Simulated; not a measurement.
# Er2Cs2Se6Zn2, a composed functional: a self-consistent calculation at fixed positions

Program: an electronic-structure code (development build), plane waves with its own PAW datasets. The cell matches entry 4317674 of the Crystallography Open Database, at 0.991 times its volume per atom.

## Input

Lengths are in Å, energies in eV and positions fractional. Keys for the starting density, mixing and convergence are left out.

```yaml
crystal:
  lattice:
    - [4.10388, 0.0, 0.0]
    - [2.05194, -7.883565, 0.0]
    - [0.0, 0.0, -10.823851]
  atoms:
    - { symbol: Er, position: [0.0, 0.0, 0.0] }
    - { symbol: Er, position: [0.0, 0.0, 0.5] }
    - { symbol: Cs, position: [0.74114, 0.51772, 0.75] }
    - { symbol: Cs, position: [0.25886, 0.48228, 0.25] }
    - { symbol: Se, position: [0.38191, 0.23618, 0.94343] }
    - { symbol: Se, position: [0.61809, 0.76382, 0.44343] }
    - { symbol: Se, position: [0.61809, 0.76382, 0.05657] }
    - { symbol: Se, position: [0.38191, 0.23618, 0.55657] }
    - { symbol: Se, position: [0.05438, 0.89124, 0.75] }
    - { symbol: Se, position: [0.94562, 0.10876, 0.25] }
    - { symbol: Zn, position: [0.4595, 0.081, 0.75] }
    - { symbol: Zn, position: [0.5405, 0.919, 0.25] }
kpoints:
  mp_grid: { grid: [5, 3, 2], shift: [0.5, 0.5, 0.0] }
magnetization:
  spin_polarized: false
scf:
  occupations: { method: fermi_dirac }
  lower_state_search: "off"
hamiltonian:
  pseudopotentials: { kind: paw }
  xc: { exchange: slater, correlation: pbe }
basis:
  ecutwfc: 420
```

## Result

- Free energy: -72960.3570 eV per cell, -6080.0297 eV per atom (its zero depends on the PAW datasets)
- Energy extrapolated to zero smearing: -72959.7534 eV per cell
- Valence electrons: 182
- k-points at the start of the run: 16
- Spin: not polarised

Electrons near each atom are the smooth valence density's integral over a sphere (radii in Å: Er 1.40, Cs 1.40, Se 1.40, Zn 1.40). The spheres may overlap, only waves up to 11 Å⁻¹ are summed, and the values aren't ionic charges.

| Atom | Electrons |
|---|---|
| Er 1 | 19.96 |
| Er 2 | 19.96 |
| Cs 3 | 6.63 |
| Cs 4 | 6.63 |
| Se 5 | 15.00 |
| Se 6 | 15.00 |
| Se 7 | 15.00 |
| Se 8 | 15.00 |
| Se 9 | 15.02 |
| Se 10 | 15.02 |
| Zn 11 | 11.37 |
| Zn 12 | 11.37 |

Long-wave Fourier components of the smooth valence density, as its integral over the cell times exp(-iG·r), in electrons:

| h k l | d, Å | Re | Im |
|---|---|---|---|
| 0 1 0 | 7.884 | 74.0 | 0.00 |
| 0 1 1 | 6.372 | 11.0 | 0.00 |
| 0 1 -1 | 6.372 | -11.0 | 0.00 |
| 0 0 2 | 5.412 | 19.0 | 0.00 |
| 0 1 2 | 4.462 | 11.3 | 0.00 |
| 0 1 -2 | 4.462 | 11.3 | 0.00 |
| 1 0 0 | 3.972 | 1.18 | 0.00 |
| 1 1 0 | 3.972 | 1.18 | 0.00 |
| 0 2 0 | 3.942 | 7.73 | 0.00 |
| 1 0 1 | 3.728 | 16.0 | 0.00 |
| 1 0 -1 | 3.728 | -16.0 | 0.00 |
| 1 1 1 | 3.728 | -16.0 | 0.00 |
| 1 1 -1 | 3.728 | 16.0 | 0.00 |
| 0 2 1 | 3.704 | -3.44 | 0.00 |

This state isn't known to be the ground state.
